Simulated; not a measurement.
# F6Rb2Hf, r2SCAN: a self-consistent calculation at fixed positions

Program: an electronic-structure code (development build), plane waves with its own PAW datasets. The cell is a known structure type with other elements put in, at an estimated volume. It was generated, and needn't be a real material.

## Input

Lengths are in Å, energies in eV and positions fractional. Keys for the starting density, mixing and convergence are left out.

```yaml
crystal:
  lattice:
    - [6.146764, 0.0, 0.0]
    - [-3.073382, 5.323257, 0.0]
    - [0.0, 0.0, 4.809643]
  atoms:
    - { symbol: F, position: [0.167, 0.833, 0.206] }
    - { symbol: F, position: [0.167, 0.334, 0.206] }
    - { symbol: F, position: [0.666, 0.833, 0.206] }
    - { symbol: F, position: [0.833, 0.167, 0.794] }
    - { symbol: F, position: [0.334, 0.167, 0.794] }
    - { symbol: F, position: [0.833, 0.666, 0.794] }
    - { symbol: Rb, position: [0.3333, 0.6667, 0.691] }
    - { symbol: Rb, position: [0.6667, 0.3333, 0.309] }
    - { symbol: Hf, position: [0.0, 0.0, 0.0] }
kpoints:
  mp_grid: { grid: [4, 4, 4], shift: [0.0, 0.0, 0.0] }
magnetization:
  spin_polarized: false
scf:
  occupations: { method: fermi_dirac }
  lower_state_search: "off"
hamiltonian:
  pseudopotentials: { kind: paw }
  xc: r2scan
basis:
  ecutwfc: 500
```

## Result

- Free energy: -27163.1640 eV per cell, -3018.1293 eV per atom (its zero depends on the PAW datasets)
- Energy extrapolated to zero smearing: -27163.1640 eV per cell
- Valence electrons: 86
- k-points at the start of the run: 24
- Spin: not polarised

Electrons near each atom are the smooth valence density's integral over a sphere (radii in Å: F 0.96, Rb 1.40, Hf 1.40). The spheres may overlap, only waves up to 11 Å⁻¹ are summed, and the values aren't ionic charges.

| Atom | Electrons |
|---|---|
| F 1 | 6.75 |
| F 2 | 6.75 |
| F 3 | 6.75 |
| F 4 | 6.75 |
| F 5 | 6.75 |
| F 6 | 6.75 |
| Rb 7 | 7.45 |
| Rb 8 | 7.45 |
| Hf 9 | 24.29 |

Long-wave Fourier components of the smooth valence density, as its integral over the cell times exp(-iG·r), in electrons:

| h k l | d, Å | Re | Im |
|---|---|---|---|
| 0 1 0 | 5.323 | 21.8 | 0.00 |
| 1 0 0 | 5.323 | 21.8 | 0.00 |
| 1 -1 0 | 5.323 | 21.8 | 0.00 |
| 0 0 1 | 4.810 | 27.4 | 0.00 |
| 0 1 1 | 3.569 | 24.3 | 0.00 |
| 0 1 -1 | 3.569 | 20.6 | 0.00 |
| 1 0 1 | 3.569 | 20.6 | 0.00 |
| 1 0 -1 | 3.569 | 24.3 | 0.00 |
| 1 -1 1 | 3.569 | 24.3 | 0.00 |
| 1 -1 -1 | 3.569 | 20.6 | 0.00 |
| 1 1 0 | 3.073 | 14.9 | 0.00 |
| 1 -2 0 | 3.073 | 14.9 | 0.00 |
| 2 -1 0 | 3.073 | 14.9 | 0.00 |
| 0 2 0 | 2.662 | -3.10 | 0.00 |

This state isn't known to be the ground state.
